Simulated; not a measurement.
# Se2ErRb, LDA with spin-orbit coupling: a self-consistent calculation at fixed positions

Program: an electronic-structure code (development build), plane waves with its own PAW datasets. The cell is a known structure type with other elements put in, at an estimated volume. It was generated, and needn't be a real material.

## Input

Lengths are in Å, energies in eV and positions fractional. Keys for the starting density, mixing and convergence are left out.

```yaml
crystal:
  lattice:
    - [2.080992, 3.604382, 0.0]
    - [-2.080992, 3.604382, 0.0]
    - [-2.080992, 1.201457, 7.837082]
  atoms:
    - { symbol: Se, position: [0.23239, 0.53522, 0.69717] }
    - { symbol: Se, position: [0.76761, 0.46478, 0.30283] }
    - { symbol: Er, position: [0.5, 0.0, 0.5], spin: 3, spin_axis: [0.04108, 0.94664, 0.31968] }
    - { symbol: Rb, position: [0.0, 0.0, 0.0] }
kpoints:
  mp_grid: { grid: [5, 5, 3], shift: [0.0, 0.5, 0.5] }
magnetization:
  noncollinear: true
  spin_orbit: true
scf:
  occupations: { method: fermi_dirac }
hamiltonian:
  pseudopotentials: { kind: paw_fr }
  xc: lda
basis:
  ecutwfc: 420
```

## Result

- Free energy: -25821.0606 eV per cell, -6455.2652 eV per atom (its zero depends on the PAW datasets)
- Energy extrapolated to zero smearing: -25820.9379 eV per cell
- Valence electrons: 63
- k-points at the start of the run: 38
- Spin: spinor wavefunctions
- Total spin moment of the cell: about (0.0, 2.4, -1.2) μB

Electrons near each atom are the smooth valence density's integral over a sphere (radii in Å: Se 1.40, Er 1.40, Rb 1.40). The spheres may overlap, only waves up to 11 Å⁻¹ are summed, and the values aren't ionic charges. The spin moments are the program's own, under a smooth weight round each atom that overlaps its neighbours', so an atom can show some of a neighbour's spin and they needn't add up to the total.

| Atom | Electrons | Spin moment (x, y, z), μB |
|---|---|---|
| Se 1 | 15.07 | 0.00, 0.04, -0.02 |
| Se 2 | 15.07 | 0.00, 0.04, -0.02 |
| Er 3 | 19.88 | 0.02, 2.16, -1.12 |
| Rb 4 | 7.47 | 0.00, 0.00, 0.00 |

Long-wave Fourier components of the smooth valence density, as its integral over the cell times exp(-iG·r), in electrons:

| h k l | d, Å | Re | Im |
|---|---|---|---|
| 0 0 1 | 7.837 | -22.4 | 0.00 |
| 0 0 2 | 3.918 | 2.13 | 0.00 |
| 0 1 1 | 3.563 | -8.17 | 0.00 |
| 1 0 0 | 3.563 | -8.17 | 0.00 |
| 1 1 0 | 3.563 | -8.16 | 0.00 |
| 1 0 -1 | 3.446 | -2.66 | 0.00 |
| 0 1 0 | 3.446 | -2.66 | 0.00 |
| 1 1 1 | 3.446 | -2.66 | 0.00 |
| 1 1 -1 | 3.073 | 39.1 | 0.00 |
| 0 1 2 | 3.073 | 39.0 | 0.00 |
| 1 0 1 | 3.073 | 39.1 | 0.00 |
| 0 1 -1 | 2.861 | 1.03 | 0.00 |
| 1 0 -2 | 2.861 | 1.03 | 0.00 |
| 1 1 2 | 2.861 | 1.03 | 0.00 |

This state isn't known to be the ground state. An open f shell has many self-consistent states, and a run often ends in a higher one.
